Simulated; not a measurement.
# MnMg7S8, PBE: a self-consistent calculation at fixed positions

Program: an electronic-structure code (development build), plane waves with its own PAW datasets. The cell is a crystal's, with a point defect. It was generated, and needn't be a real material.

## Input

Lengths are in Å, energies in eV and positions fractional. Keys for the starting density, mixing and convergence are left out.

```yaml
crystal:
  lattice:
    - [0.0, 5.21470122, 5.21470122]
    - [5.21470122, 0.0, 5.21470122]
    - [5.21470122, 5.21470122, 0.0]
  atoms:
    - { symbol: Mn, position: [0.0, 0.0, 0.0], spin: 3.0 }
    - { symbol: Mg, position: [0.0, 0.0, 0.5] }
    - { symbol: Mg, position: [0.0, 0.5, 0.0] }
    - { symbol: Mg, position: [0.0, 0.5, 0.5] }
    - { symbol: Mg, position: [0.5, 0.0, 0.0] }
    - { symbol: Mg, position: [0.5, 0.0, 0.5] }
    - { symbol: Mg, position: [0.5, 0.5, 0.0] }
    - { symbol: Mg, position: [0.5, 0.5, 0.5] }
    - { symbol: S, position: [0.25, 0.25, 0.25] }
    - { symbol: S, position: [0.25, 0.25, 0.75] }
    - { symbol: S, position: [0.25, 0.75, 0.25] }
    - { symbol: S, position: [0.25, 0.75, 0.75] }
    - { symbol: S, position: [0.75, 0.25, 0.25] }
    - { symbol: S, position: [0.75, 0.25, 0.75] }
    - { symbol: S, position: [0.75, 0.75, 0.25] }
    - { symbol: S, position: [0.75, 0.75, 0.75] }
kpoints:
  mp_grid: { grid: [3, 3, 3], shift: [0.0, 0.0, 0.0] }
magnetization:
  spin_polarized: true
scf:
  occupations: { method: fermi_dirac }
hamiltonian:
  pseudopotentials: { kind: paw }
  xc: pbe
basis:
  ecutwfc: 420
total_charge: 2
```

## Result

- Free energy: -24616.9427 eV per cell, -1538.5589 eV per atom (its zero depends on the PAW datasets)
- Energy extrapolated to zero smearing: -24616.8580 eV per cell
- Valence electrons: 131
- k-points at the start of the run: 4
- Spin: collinear
- Total spin moment of the cell: about 3.5 μB

Electrons near each atom are the smooth valence density's integral over a sphere (radii in Å: Mn 1.40, Mg 1.40, S 1.32). The spheres may overlap, only waves up to 11 Å⁻¹ are summed, and the values aren't ionic charges. The spin moments are the program's own, from other spheres that don't overlap.

| Atom | Electrons | Spin moment, μB |
|---|---|---|
| Mn 1 | 13.81 | 3.77 |
| Mg 2 | 8.92 | 0.00 |
| Mg 3 | 8.92 | 0.00 |
| Mg 4 | 8.92 | 0.00 |
| Mg 5 | 8.92 | 0.00 |
| Mg 6 | 8.92 | 0.00 |
| Mg 7 | 8.92 | 0.00 |
| Mg 8 | 8.90 | 0.01 |
| S 9 | 5.36 | -0.02 |
| S 10 | 5.33 | -0.06 |
| S 11 | 5.33 | -0.06 |
| S 12 | 5.33 | -0.06 |
| S 13 | 5.33 | -0.06 |
| S 14 | 5.33 | -0.06 |
| S 15 | 5.33 | -0.06 |
| S 16 | 5.36 | -0.02 |

Long-wave Fourier components of the smooth valence density, as its integral over the cell times exp(-iG·r), in electrons:

| h k l | d, Å | Re | Im |
|---|---|---|---|
| 1 1 1 | 6.021 | 4.51 | 0.00 |
| 0 0 1 | 6.021 | 4.51 | 0.00 |
| 0 1 0 | 6.021 | 4.51 | 0.00 |
| 1 0 0 | 6.021 | 4.51 | 0.00 |
| 0 1 1 | 5.215 | 4.16 | 0.00 |
| 1 0 1 | 5.215 | 4.16 | 0.00 |
| 1 1 0 | 5.215 | 4.16 | 0.00 |
| 1 1 2 | 3.687 | 3.73 | 0.00 |
| 1 2 1 | 3.687 | 3.73 | 0.00 |
| 1 -1 0 | 3.687 | 3.73 | 0.00 |
| 2 1 1 | 3.687 | 3.73 | 0.00 |
| 0 1 -1 | 3.687 | 3.73 | 0.00 |
| 1 0 -1 | 3.687 | 3.73 | 0.00 |
| 0 1 2 | 3.145 | 3.34 | 0.00 |

This state isn't known to be the ground state.
